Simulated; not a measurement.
# Fe2Si2Gd, PBE: a self-consistent calculation at fixed positions

Program: an electronic-structure code (development build), plane waves with its own PAW datasets. The cell is a known structure type with other elements put in, then strained and with its atoms displaced. It was generated, and needn't be a real material.

## Input

Lengths are in Å, energies in eV and positions fractional. Keys for the starting density, mixing and convergence are left out.

```yaml
crystal:
  lattice:
    - [-0.167552, 4.023894, 0.078623]
    - [3.773359, -0.167552, -0.019897]
    - [1.829486, 1.823131, -4.985025]
  atoms:
    - { symbol: Fe, position: [0.753691, 0.252532, 0.502163] }
    - { symbol: Fe, position: [0.241717, 0.752459, 0.499371] }
    - { symbol: Si, position: [0.377565, 0.382123, 0.239881] }
    - { symbol: Si, position: [0.632984, 0.610821, 0.754711] }
    - { symbol: Gd, position: [0.004535, 0.008425, 0.00411] }
kpoints:
  mp_grid: { grid: [5, 5, 4], shift: [0.5, 0.0, 0.5] }
magnetization:
  spin_polarized: false
scf:
  occupations: { method: fermi_dirac }
  lower_state_search: "off"
hamiltonian:
  pseudopotentials: { kind: paw }
  xc: pbe
basis:
  ecutwfc: 420
```

## Result

- Free energy: -19560.5229 eV per cell, -3912.1046 eV per atom (its zero depends on the PAW datasets)
- Energy extrapolated to zero smearing: -19560.0506 eV per cell
- Valence electrons: 58
- k-points at the start of the run: 50
- Spin: not polarised

Electrons near each atom are the smooth valence density's integral over a sphere (radii in Å: Fe 1.40, Si 1.40, Gd 1.40). The spheres may overlap, only waves up to 11 Å⁻¹ are summed, and the values aren't ionic charges.

| Atom | Electrons |
|---|---|
| Fe 1 | 16.05 |
| Fe 2 | 16.04 |
| Si 3 | 3.84 |
| Si 4 | 3.87 |
| Gd 5 | 15.95 |

Long-wave Fourier components of the smooth valence density, as its integral over the cell times exp(-iG·r), in electrons:

| h k l | d, Å | Re | Im |
|---|---|---|---|
| 0 0 1 | 5.011 | -13.5 | -0.23 |
| 1 0 0 | 3.775 | 10.9 | -0.26 |
| 1 0 1 | 3.673 | 8.45 | -0.64 |
| 0 1 1 | 3.532 | 9.92 | -1.05 |
| 0 1 0 | 3.514 | 9.50 | -0.70 |
| 1 -1 0 | 2.869 | -10.3 | -0.55 |
| 1 1 1 | 2.634 | -10.5 | -0.85 |
| 1 0 -1 | 2.619 | 9.63 | -0.09 |
| 1 -1 -1 | 2.528 | 29.3 | 1.18 |
| 1 0 2 | 2.518 | 10.7 | -0.71 |
| 0 1 2 | 2.508 | 9.16 | -0.86 |
| 0 0 2 | 2.506 | 27.9 | -0.69 |
| 0 1 -1 | 2.488 | 9.22 | -0.23 |
| 1 -1 1 | 2.454 | 28.7 | 0.50 |

This state isn't known to be the ground state.
